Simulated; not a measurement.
# Ni2HoSi2, RPBE: a self-consistent calculation at fixed positions

Program: an electronic-structure code (development build), plane waves with its own PAW datasets. The cell matches entry 1537823 of the Crystallography Open Database, at 1.030 times its volume per atom.

## Input

Lengths are in Å, energies in eV and positions fractional. Keys for the starting density, mixing and convergence are left out.

```yaml
crystal:
  lattice:
    - [-1.98818897, 1.98818897, 4.8099229]
    - [1.98818897, -1.98818897, 4.8099229]
    - [1.98818897, 1.98818897, -4.8099229]
  atoms:
    - { symbol: Ni, position: [0.75, 0.25, 0.5] }
    - { symbol: Ni, position: [0.25, 0.75, 0.5] }
    - { symbol: Ho, position: [0.0, 0.0, 0.0] }
    - { symbol: Si, position: [0.39, 0.39, 0.0] }
    - { symbol: Si, position: [0.61, 0.61, 0.0] }
kpoints:
  mp_grid: { grid: [5, 5, 6], shift: [0.5, 0.5, 0.5] }
magnetization:
  spin_polarized: false
scf:
  occupations: { method: fermi_dirac, width: 0.0105 }
  lower_state_search: "off"
hamiltonian:
  pseudopotentials: { kind: paw }
  xc: rpbe
basis:
  ecutwfc: 420
```

## Result

- Free energy: -24298.5259 eV per cell, -4859.7052 eV per atom (its zero depends on the PAW datasets)
- Energy extrapolated to zero smearing: -24298.5187 eV per cell
- Valence electrons: 65
- k-points at the start of the run: 45
- Spin: not polarised

Electrons near each atom are the smooth valence density's integral over a sphere (radii in Å: Ni 1.38, Ho 1.40, Si 1.40). The spheres may overlap, only waves up to 11 Å⁻¹ are summed, and the values aren't ionic charges.

| Atom | Electrons |
|---|---|
| Ni 1 | 17.75 |
| Ni 2 | 17.75 |
| Ho 3 | 19.02 |
| Si 4 | 3.81 |
| Si 5 | 3.81 |

Long-wave Fourier components of the smooth valence density, as its integral over the cell times exp(-iG·r), in electrons:

| h k l | d, Å | Re | Im |
|---|---|---|---|
| 1 1 -1 | 4.810 | -13.8 | 0.00 |
| 0 1 0 | 3.675 | 12.6 | 0.00 |
| 0 1 -1 | 3.675 | 12.6 | 0.00 |
| 1 0 0 | 3.675 | 12.6 | 0.00 |
| 1 0 -1 | 3.675 | 12.6 | 0.00 |
| 0 0 1 | 2.812 | -11.7 | 0.00 |
| 1 -1 0 | 2.812 | -11.7 | 0.00 |
| 1 2 -2 | 2.496 | 12.2 | 0.00 |
| 1 2 -1 | 2.496 | 12.2 | 0.00 |
| 2 1 -2 | 2.496 | 12.2 | 0.00 |
| 2 1 -1 | 2.496 | 12.2 | 0.00 |
| 0 2 -1 | 2.427 | 35.8 | 0.00 |
| 1 1 0 | 2.427 | 35.8 | 0.00 |
| 1 1 -2 | 2.427 | 35.8 | 0.00 |

This state isn't known to be the ground state.
